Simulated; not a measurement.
# Co8Cu4Cd2Ge2, PBE: a self-consistent calculation at fixed positions

Program: an electronic-structure code (development build), plane waves with its own PAW datasets. The cell is a known structure type with other elements put in, at an estimated volume. It was generated, and needn't be a real material.

## Input

Lengths are in Å, energies in eV and positions fractional. Keys for the starting density, mixing and convergence are left out.

```yaml
crystal:
  lattice:
    - [7.055877, 0.0, 0.0]
    - [0.0, 6.012906, 0.0]
    - [0.0, 0.0, 5.778077]
  atoms:
    - { symbol: Co, position: [0.226, 0.344, 0.359] }
    - { symbol: Co, position: [0.274, 0.656, 0.859] }
    - { symbol: Co, position: [0.774, 0.344, 0.359] }
    - { symbol: Co, position: [0.726, 0.656, 0.859] }
    - { symbol: Co, position: [0.0, 0.199, 0.838] }
    - { symbol: Co, position: [0.5, 0.801, 0.338] }
    - { symbol: Cu, position: [0.252, 0.324, 0.0] }
    - { symbol: Cu, position: [0.248, 0.676, 0.5] }
    - { symbol: Cu, position: [0.748, 0.324, 0.0] }
    - { symbol: Cu, position: [0.752, 0.676, 0.5] }
    - { symbol: Co, position: [0.0, 0.851, 0.394] }
    - { symbol: Co, position: [0.5, 0.149, 0.894] }
    - { symbol: Cd, position: [0.0, 0.848, 0.995] }
    - { symbol: Cd, position: [0.5, 0.152, 0.495] }
    - { symbol: Ge, position: [0.0, 0.179, 0.49] }
    - { symbol: Ge, position: [0.5, 0.821, 0.99] }
kpoints:
  mp_grid: { grid: [3, 3, 3], shift: [0.5, 0.0, 0.0] }
magnetization:
  spin_polarized: false
scf:
  occupations: { method: gaussian, width: 0.0327 }
  lower_state_search: "off"
hamiltonian:
  pseudopotentials: { kind: paw }
  xc: pbe
basis:
  ecutwfc: 420
```

## Result

- Free energy: -92583.1309 eV per cell, -5786.4457 eV per atom (its zero depends on the PAW datasets)
- Energy extrapolated to zero smearing: -92583.1181 eV per cell
- Valence electrons: 280
- k-points at the start of the run: 8
- Spin: not polarised

Electrons near each atom are the smooth valence density's integral over a sphere (radii in Å: Co 1.39, Cu 1.40, Cd 1.40, Ge 1.40). The spheres may overlap, only waves up to 11 Å⁻¹ are summed, and the values aren't ionic charges.

| Atom | Electrons |
|---|---|
| Co 1 | 17.22 |
| Co 2 | 17.22 |
| Co 3 | 17.22 |
| Co 4 | 17.22 |
| Co 5 | 17.25 |
| Co 6 | 17.25 |
| Cu 7 | 19.22 |
| Cu 8 | 19.22 |
| Cu 9 | 19.22 |
| Cu 10 | 19.22 |
| Co 11 | 17.23 |
| Co 12 | 17.23 |
| Cd 13 | 19.08 |
| Cd 14 | 19.08 |
| Ge 15 | 14.48 |
| Ge 16 | 14.48 |

Long-wave Fourier components of the smooth valence density, as its integral over the cell times exp(-iG·r), in electrons:

| h k l | d, Å | Re | Im |
|---|---|---|---|
| 0 1 0 | 6.013 | -6.56 | 0.00 |
| 1 1 0 | 4.577 | 0.00 | -4.97 |
| 1 -1 0 | 4.577 | 0.00 | 4.97 |
| 1 0 1 | 4.470 | -4.46 | -0.41 |
| 1 0 -1 | 4.470 | -4.46 | 0.41 |
| 0 1 1 | 4.166 | -1.56 | -14.2 |
| 0 1 -1 | 4.166 | 1.56 | -14.2 |
| 1 1 1 | 3.587 | 3.09 | 0.86 |
| 1 1 -1 | 3.587 | 3.09 | -0.86 |
| 1 -1 1 | 3.587 | 3.09 | 0.86 |
| 1 -1 -1 | 3.587 | 3.09 | -0.86 |
| 2 0 0 | 3.528 | -8.75 | 0.00 |
| 2 1 0 | 3.043 | 100 | 0.00 |
| 2 -1 0 | 3.043 | 100 | 0.00 |

This state isn't known to be the ground state.
